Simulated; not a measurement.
# Au2Zn2, PBE: a self-consistent calculation at fixed positions

Program: an electronic-structure code (development build), plane waves with its own PAW datasets. The cell is strained, with displaced atoms. It was generated, and needn't be a real material.

## Input

Lengths are in Å, energies in eV and positions fractional. Keys for the starting density, mixing and convergence are left out.

```yaml
crystal:
  lattice:
    - [3.220666, -0.006387, -3.162395]
    - [0.010172, 3.158517, 0.016559]
    - [3.210578, 0.026731, 3.152307]
  atoms:
    - { symbol: Au, position: [0.004107, 0.991541, 0.980356] }
    - { symbol: Au, position: [0.512032, 0.999574, 0.500066] }
    - { symbol: Zn, position: [0.985417, 0.507116, 0.505884] }
    - { symbol: Zn, position: [0.508405, 0.48229, 0.004827] }
kpoints:
  mp_grid: { grid: [4, 6, 4], shift: [0.0, 0.5, 0.0] }
magnetization:
  spin_polarized: false
scf:
  occupations: { method: fermi_dirac }
  lower_state_search: "off"
hamiltonian:
  pseudopotentials: { kind: paw }
  xc: pbe
basis:
  ecutwfc: 420
```

## Result

- Free energy: -32937.4636 eV per cell, -8234.3659 eV per atom (its zero depends on the PAW datasets)
- Energy extrapolated to zero smearing: -32937.4355 eV per cell
- Valence electrons: 62
- k-points at the start of the run: 48
- Spin: not polarised

Electrons near each atom are the smooth valence density's integral over a sphere (radii in Å: Au 1.40, Zn 1.40). The spheres may overlap, only waves up to 11 Å⁻¹ are summed, and the values aren't ionic charges.

| Atom | Electrons |
|---|---|
| Au 1 | 17.90 |
| Au 2 | 17.90 |
| Zn 3 | 11.35 |
| Zn 4 | 11.32 |

Long-wave Fourier components of the smooth valence density, as its integral over the cell times exp(-iG·r), in electrons:

| h k l | d, Å | Re | Im |
|---|---|---|---|
| 1 0 0 | 4.513 | 0.01 | 2.21 |
| 0 0 1 | 4.498 | -0.11 | 1.94 |
| 1 0 1 | 3.216 | 7.32 | 0.52 |
| 0 1 0 | 3.158 | 7.19 | 0.11 |
| 1 0 -1 | 3.157 | 7.07 | -3.68 |
| 0 1 1 | 2.599 | -0.16 | 0.49 |
| 1 -1 0 | 2.591 | -0.03 | -2.32 |
| 1 1 0 | 2.584 | 0.02 | 1.11 |
| 0 1 -1 | 2.570 | 0.05 | -1.88 |
| 1 1 1 | 2.260 | 30.8 | 0.92 |
| 2 0 0 | 2.256 | 30.6 | -1.17 |
| 0 0 2 | 2.249 | 30.5 | 1.11 |
| 1 -1 1 | 2.246 | 30.5 | -0.94 |
| 1 -1 -1 | 2.245 | 30.4 | -2.07 |

This state isn't known to be the ground state.
